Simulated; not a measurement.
# Ni4Na8O8, r2SCAN: a self-consistent calculation at fixed positions

Program: an electronic-structure code (development build), plane waves with its own PAW datasets. The cell is strained, with displaced atoms. It was generated, and needn't be a real material.

## Input

Lengths are in Å, energies in eV and positions fractional. Keys for the starting density, mixing and convergence are left out.

```yaml
crystal:
  lattice:
    - [5.684548, 0.05194, 0.022662]
    - [1.374446, -5.268392, -0.003192]
    - [2.809004, 0.011505, -8.303525]
  atoms:
    - { symbol: Ni, position: [0.048114, 0.757631, 0.00134], spin: 2.0 }
    - { symbol: Ni, position: [0.57208, 0.77843, 0.98933], spin: -2.0 }
    - { symbol: Ni, position: [0.202118, 0.283441, 0.507993], spin: 2.0 }
    - { symbol: Ni, position: [0.69398, 0.252082, 0.526424], spin: -2.0 }
    - { symbol: Na, position: [0.090006, 0.19851, 0.141923] }
    - { symbol: Na, position: [0.636833, 0.21917, 0.119754] }
    - { symbol: Na, position: [0.396721, 0.78785, 0.663205] }
    - { symbol: Na, position: [0.973652, 0.756681, 0.62324] }
    - { symbol: Na, position: [0.414134, 0.711244, 0.347344] }
    - { symbol: Na, position: [0.863256, 0.751787, 0.348243] }
    - { symbol: Na, position: [0.024234, 0.28991, 0.846522] }
    - { symbol: Na, position: [0.488214, 0.304986, 0.857775] }
    - { symbol: O, position: [0.061143, 0.078828, 0.396562] }
    - { symbol: O, position: [0.548195, 0.081542, 0.442312] }
    - { symbol: O, position: [0.318713, 0.964462, 0.913033] }
    - { symbol: O, position: [0.792634, 0.927333, 0.91774] }
    - { symbol: O, position: [0.348068, 0.455773, 0.623095] }
    - { symbol: O, position: [0.871607, 0.439806, 0.57898] }
    - { symbol: O, position: [0.333242, 0.548705, 0.070225] }
    - { symbol: O, position: [0.810727, 0.532213, 0.09014] }
kpoints:
  mp_grid: { grid: [4, 4, 2], shift: [0.0, 0.0, 0.0] }
magnetization:
  spin_polarized: true
scf:
  occupations: { method: fermi_dirac }
hamiltonian:
  pseudopotentials: { kind: paw }
  xc: r2scan
total_charge: 1
basis:
  ecutwfc: 500
```

## Result

- Free energy: -39849.0625 eV per cell, -1992.4531 eV per atom (its zero depends on the PAW datasets)
- Energy extrapolated to zero smearing: -39849.0081 eV per cell
- Valence electrons: 191
- k-points at the start of the run: 20
- Spin: collinear
- Total spin moment of the cell: about -1.0 μB

Electrons near each atom are the smooth valence density's integral over a sphere (radii in Å: Ni 1.38, Na 1.40, O 0.95). The spheres may overlap, only waves up to 11 Å⁻¹ are summed, and the values aren't ionic charges. The spin moments are the program's own, from other spheres that don't overlap.

| Atom | Electrons | Spin moment, μB |
|---|---|---|
| Ni 1 | 18.04 | -0.11 |
| Ni 2 | 19.05 | -0.23 |
| Ni 3 | 18.35 | -0.14 |
| Ni 4 | 18.68 | -0.28 |
| Na 5 | 8.52 | 0.00 |
| Na 6 | 8.53 | 0.00 |
| Na 7 | 8.63 | 0.00 |
| Na 8 | 8.53 | 0.00 |
| Na 9 | 8.28 | 0.00 |
| Na 10 | 8.38 | 0.00 |
| Na 11 | 8.38 | 0.00 |
| Na 12 | 8.51 | 0.00 |
| O 13 | 5.59 | 0.02 |
| O 14 | 5.73 | -0.07 |
| O 15 | 5.69 | 0.01 |
| O 16 | 5.87 | -0.07 |
| O 17 | 5.69 | 0.01 |
| O 18 | 5.76 | -0.07 |
| O 19 | 5.62 | -0.04 |
| O 20 | 5.64 | 0.01 |

Long-wave Fourier components of the smooth valence density, as its integral over the cell times exp(-iG·r), in electrons:

| h k l | d, Å | Re | Im |
|---|---|---|---|
| 0 0 1 | 8.315 | 2.55 | 6.73 |
| 0 1 0 | 5.281 | -1.35 | -1.68 |
| 1 0 0 | 5.247 | 0.37 | -0.06 |
| 1 0 1 | 5.220 | 4.45 | -0.03 |
| 0 1 1 | 4.464 | 9.07 | 33.9 |
| 0 1 -1 | 4.451 | 3.21 | 41.1 |
| 1 1 0 | 4.244 | -2.59 | 3.93 |
| 1 1 1 | 4.235 | -5.21 | -4.03 |
| 0 0 2 | 4.157 | 65.3 | -6.05 |
| 1 0 -1 | 3.926 | -7.01 | 7.29 |
| 1 0 2 | 3.892 | 1.33 | 1.42 |
| 1 1 -1 | 3.446 | 2.72 | -1.60 |
| 1 1 2 | 3.432 | -3.27 | 0.18 |
| 1 -1 0 | 3.355 | 0.16 | 3.35 |

This state isn't known to be the ground state.
